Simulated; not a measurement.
# ZrF3, r2SCAN: a self-consistent calculation at fixed positions

Program: an electronic-structure code (development build), plane waves with its own PAW datasets. The system is an isolated atom, molecule or cluster in a periodic box.

## Input

Lengths are in Å, energies in eV and positions fractional. Keys for the starting density, mixing and convergence are left out.

```yaml
crystal:
  lattice:
    - [14.298718, 0.0, 0.0]
    - [0.0, 14.28368, 0.0]
    - [0.0, 0.0, 15.044645]
  atoms:
    - { symbol: Zr, position: [0.54834201, 0.440313834, 0.461144271] }
    - { symbol: F, position: [0.411850491, 0.412284097, 0.391430574] }
    - { symbol: F, position: [0.515308421, 0.441531447, 0.608569426] }
    - { symbol: F, position: [0.588149509, 0.587715903, 0.424362491] }
kpoints:
  mp_grid: { grid: [1, 1, 1], shift: [0.0, 0.0, 0.0] }
magnetization:
  spin_polarized: false
scf:
  occupations: { method: fermi_dirac }
  lower_state_search: "off"
hamiltonian:
  pseudopotentials: { kind: paw }
  xc: r2scan
basis:
  ecutwfc: 500
```

## Result

- Free energy: -6623.6568 eV per cell, -1655.9142 eV per atom (its zero depends on the PAW datasets)
- Energy extrapolated to zero smearing: -6623.5871 eV per cell
- Valence electrons: 33
- k-points at the start of the run: 1
- Spin: not polarised

Electrons near each atom are the smooth valence density's integral over a sphere (radii in Å: Zr 1.40, F 0.96). The spheres may overlap, only waves up to 11 Å⁻¹ are summed, and the values aren't ionic charges.

| Atom | Electrons |
|---|---|
| Zr 1 | 9.51 |
| F 2 | 6.62 |
| F 3 | 6.61 |
| F 4 | 6.62 |

Long-wave Fourier components of the smooth valence density, as its integral over the cell times exp(-iG·r), in electrons:

| h k l | d, Å | Re | Im |
|---|---|---|---|
| 0 0 1 | 15.045 | -28.0 | -5.88 |
| 1 0 0 | 14.299 | -29.6 | 3.83 |
| 0 1 0 | 14.284 | -29.0 | -6.46 |
| 1 0 1 | 10.364 | 24.8 | 0.56 |
| 1 0 -1 | 10.364 | 25.5 | -8.39 |
| 0 1 1 | 10.359 | 24.7 | 9.91 |
| 0 1 -1 | 10.359 | 24.5 | 0.48 |
| 1 1 0 | 10.105 | 23.5 | 2.65 |
| 1 -1 0 | 10.105 | 28.7 | -9.54 |
| 1 1 1 | 8.389 | -20.1 | -2.97 |
| 1 1 -1 | 8.389 | -20.2 | 0.08 |
| 1 -1 1 | 8.389 | -23.7 | 2.88 |
| 1 -1 -1 | 8.389 | -24.7 | 14.0 |
| 0 0 2 | 7.522 | 15.5 | 10.3 |

This state isn't known to be the ground state.
